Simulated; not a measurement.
# PtGeSc, PBE: a self-consistent calculation at fixed positions

Program: an electronic-structure code (development build), plane waves with its own PAW datasets. The cell is a known structure type with other elements put in, then strained and with its atoms displaced. It was generated, and needn't be a real material.

## Input

Lengths are in Å, energies in eV and positions fractional. Keys for the starting density, mixing and convergence are left out.

```yaml
crystal:
  lattice:
    - [0.039731, 2.979013, 3.090861]
    - [3.0164, 0.039833, 3.090759]
    - [2.975149, 2.93766, 0.081084]
  atoms:
    - { symbol: Pt, position: [0.421046, 0.457393, 0.58788] }
    - { symbol: Ge, position: [0.865256, 0.118475, 0.946807] }
    - { symbol: Sc, position: [0.212386, 0.271273, 0.296796] }
kpoints:
  mp_grid: { grid: [5, 5, 5], shift: [0.5, 0.5, 0.5] }
magnetization:
  spin_polarized: false
scf:
  occupations: { method: fermi_dirac, width: 0.0662 }
  lower_state_search: "off"
hamiltonian:
  pseudopotentials: { kind: paw }
  xc: pbe
basis:
  ecutwfc: 420
```

## Result

- Free energy: -18952.7456 eV per cell, -6317.5819 eV per atom (its zero depends on the PAW datasets)
- Energy extrapolated to zero smearing: -18952.7301 eV per cell
- Valence electrons: 43
- k-points at the start of the run: 63
- Spin: not polarised

Electrons near each atom are the smooth valence density's integral over a sphere (radii in Å: Pt 1.40, Ge 1.40, Sc 1.40). The spheres may overlap, only waves up to 11 Å⁻¹ are summed, and the values aren't ionic charges.

| Atom | Electrons |
|---|---|
| Pt 1 | 17.24 |
| Ge 2 | 13.41 |
| Sc 3 | 10.43 |

Long-wave Fourier components of the smooth valence density, as its integral over the cell times exp(-iG·r), in electrons:

| h k l | d, Å | Re | Im |
|---|---|---|---|
| 1 1 1 | 3.510 | -1.15 | 8.92 |
| 1 0 0 | 3.450 | -2.20 | -4.90 |
| 0 1 0 | 3.449 | -5.02 | -17.3 |
| 0 0 1 | 3.387 | -2.55 | 3.04 |
| 1 1 0 | 3.049 | 11.2 | 7.99 |
| 0 1 1 | 2.975 | 13.4 | -4.21 |
| 1 0 1 | 2.938 | 7.97 | 8.60 |
| 1 2 1 | 2.158 | 18.2 | -0.50 |
| 2 1 1 | 2.145 | 12.1 | 12.2 |
| 1 0 -1 | 2.101 | 13.7 | 11.8 |
| 1 -1 0 | 2.091 | 10.7 | 10.7 |
| 1 1 2 | 2.089 | 15.7 | 0.94 |
| 0 1 -1 | 2.087 | 12.5 | -0.92 |
| 2 2 1 | 1.856 | 2.44 | -4.68 |

This state isn't known to be the ground state.
